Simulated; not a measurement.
# IrGaMn2Au, a composed functional: a self-consistent calculation at fixed positions

Program: an electronic-structure code (development build), plane waves with its own PAW datasets. The cell is a stack of two films. It was generated, and needn't be a real material.

## Input

Lengths are in Å, energies in eV and positions fractional. Keys for the starting density, mixing and convergence are left out.

```yaml
crystal:
  lattice:
    - [3.270612, 0.075784, 0.065798]
    - [0.090676, 3.777123, 0.062299]
    - [0.142019, 0.112384, 6.786023]
  atoms:
    - { symbol: Ir, position: [0.092648, 0.409369, 0.172207] }
    - { symbol: Ga, position: [0.511261, 0.951483, 0.158137] }
    - { symbol: Mn, position: [0.359768, 0.102229, 0.843947] }
    - { symbol: Mn, position: [0.276307, 0.093297, 0.457021] }
    - { symbol: Au, position: [0.816593, 0.642281, 0.665959] }
kpoints:
  mp_grid: { grid: [6, 5, 3], shift: [0.0, 0.0, 0.0] }
magnetization:
  spin_polarized: false
scf:
  occupations: { method: tetrahedron }
  lower_state_search: "off"
hamiltonian:
  pseudopotentials: { kind: paw }
  xc: { exchange: { rpw86: 0.18, rpbe: 0.82 }, correlation: pbe }
basis:
  ecutwfc: 420
```

## Result

- Free energy: -36737.2216 eV per cell, -7347.4443 eV per atom (its zero depends on the PAW datasets)
- Valence electrons: 79
- k-points at the start of the run: 46
- Spin: not polarised

Electrons near each atom are the smooth valence density's integral over a sphere (radii in Å: Ir 1.40, Ga 1.40, Mn 1.40, Au 1.40). The spheres may overlap, only waves up to 11 Å⁻¹ are summed, and the values aren't ionic charges.

| Atom | Electrons |
|---|---|
| Ir 1 | 16.19 |
| Ga 2 | 13.04 |
| Mn 3 | 14.41 |
| Mn 4 | 14.61 |
| Au 5 | 17.85 |

Long-wave Fourier components of the smooth valence density, as its integral over the cell times exp(-iG·r), in electrons:

| h k l | d, Å | Re | Im |
|---|---|---|---|
| 0 0 1 | 6.779 | -0.63 | -0.79 |
| 0 1 0 | 3.773 | 10.1 | -6.16 |
| 0 0 2 | 3.390 | -11.2 | -13.2 |
| 0 1 1 | 3.342 | -6.83 | -5.60 |
| 1 0 0 | 3.266 | -4.20 | -13.0 |
| 0 1 -1 | 3.253 | 8.17 | -2.35 |
| 1 0 1 | 2.989 | -15.2 | -2.84 |
| 1 0 -1 | 2.897 | 3.91 | -1.59 |
| 0 1 2 | 2.562 | 20.6 | 10.3 |
| 1 1 0 | 2.528 | -40.9 | -13.3 |
| 0 1 -2 | 2.483 | -5.38 | -18.8 |
| 1 -1 0 | 2.415 | -2.94 | -15.3 |
| 1 1 1 | 2.410 | -1.71 | 5.30 |
| 1 0 2 | 2.400 | 13.7 | -14.1 |

This state isn't known to be the ground state.
